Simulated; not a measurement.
# H2O2MgC2P, a composed functional: a self-consistent calculation at fixed positions

Program: an electronic-structure code (development build), plane waves with its own PAW datasets. The cell is a crystal's, with a point defect. It was generated, and needn't be a real material.

## Input

Lengths are in Å, energies in eV and positions fractional. Keys for the starting density, mixing and convergence are left out.

```yaml
crystal:
  lattice:
    - [2.940252, 0.008261, -0.066891]
    - [-1.462966, 2.652727, 0.043957]
    - [-0.703399, 0.127631, 31.262402]
  atoms:
    - { symbol: H, position: [0.692708, 0.350818, 0.388251] }
    - { symbol: O, position: [0.687975, 0.37485, 0.422249] }
    - { symbol: Mg, position: [0.004233, 0.940889, 0.457301] }
    - { symbol: O, position: [0.331503, 0.600599, 0.500781] }
    - { symbol: H, position: [0.340104, 0.716807, 0.531444] }
    - { symbol: C, position: [0.028805, 0.02705, 0.612204] }
    - { symbol: C, position: [0.65449, 0.313328, 0.615015] }
    - { symbol: P, position: [0.786267, 0.002448, 0.011798] }
kpoints:
  mp_grid: { grid: [7, 7, 1], shift: [0.0, 0.0, 0.0] }
magnetization:
  spin_polarized: false
scf:
  occupations: { method: fermi_dirac }
  lower_state_search: "off"
hamiltonian:
  pseudopotentials: { kind: paw }
  xc: { exchange: slater, correlation: pbe }
total_charge: -1
basis:
  ecutwfc: 420
```

## Result

- Free energy: -4196.0401 eV per cell, -524.5050 eV per atom (its zero depends on the PAW datasets)
- Energy extrapolated to zero smearing: -4195.9986 eV per cell
- Valence electrons: 38
- k-points at the start of the run: 25
- Spin: not polarised

Electrons near each atom are the smooth valence density's integral over a sphere (radii in Å: H 0.66, O 0.95, Mg 1.40, C 1.06, P 1.39). The spheres may overlap, only waves up to 11 Å⁻¹ are summed, and the values aren't ionic charges.

| Atom | Electrons |
|---|---|
| H 1 | 0.80 |
| O 2 | 5.79 |
| Mg 3 | 9.75 |
| O 4 | 5.75 |
| H 5 | 0.88 |
| C 6 | 3.60 |
| C 7 | 3.60 |
| P 8 | 3.85 |

Long-wave Fourier components of the smooth valence density, as its integral over the cell times exp(-iG·r), in electrons:

| h k l | d, Å | Re | Im |
|---|---|---|---|
| 0 0 1 | 31.238 | -23.7 | -1.02 |
| 0 0 2 | 15.619 | 24.8 | 1.99 |
| 0 0 3 | 10.412 | -4.77 | -7.56 |
| 0 0 4 | 7.809 | 5.06 | 9.75 |
| 0 0 5 | 6.247 | 6.79 | -15.6 |
| 0 0 6 | 5.206 | 0.18 | 12.7 |
| 0 0 7 | 4.463 | 2.80 | -12.0 |
| 0 0 8 | 3.905 | 4.34 | 3.27 |
| 0 0 9 | 3.471 | -1.61 | 0.00 |
| 0 0 10 | 3.124 | 3.42 | -6.29 |
| 0 0 11 | 2.840 | 0.65 | 5.35 |
| 0 1 0 | 2.657 | 2.05 | -0.06 |
| 0 1 1 | 2.649 | 0.78 | -0.36 |
| 0 1 -1 | 2.645 | 0.02 | -1.28 |

This state isn't known to be the ground state.
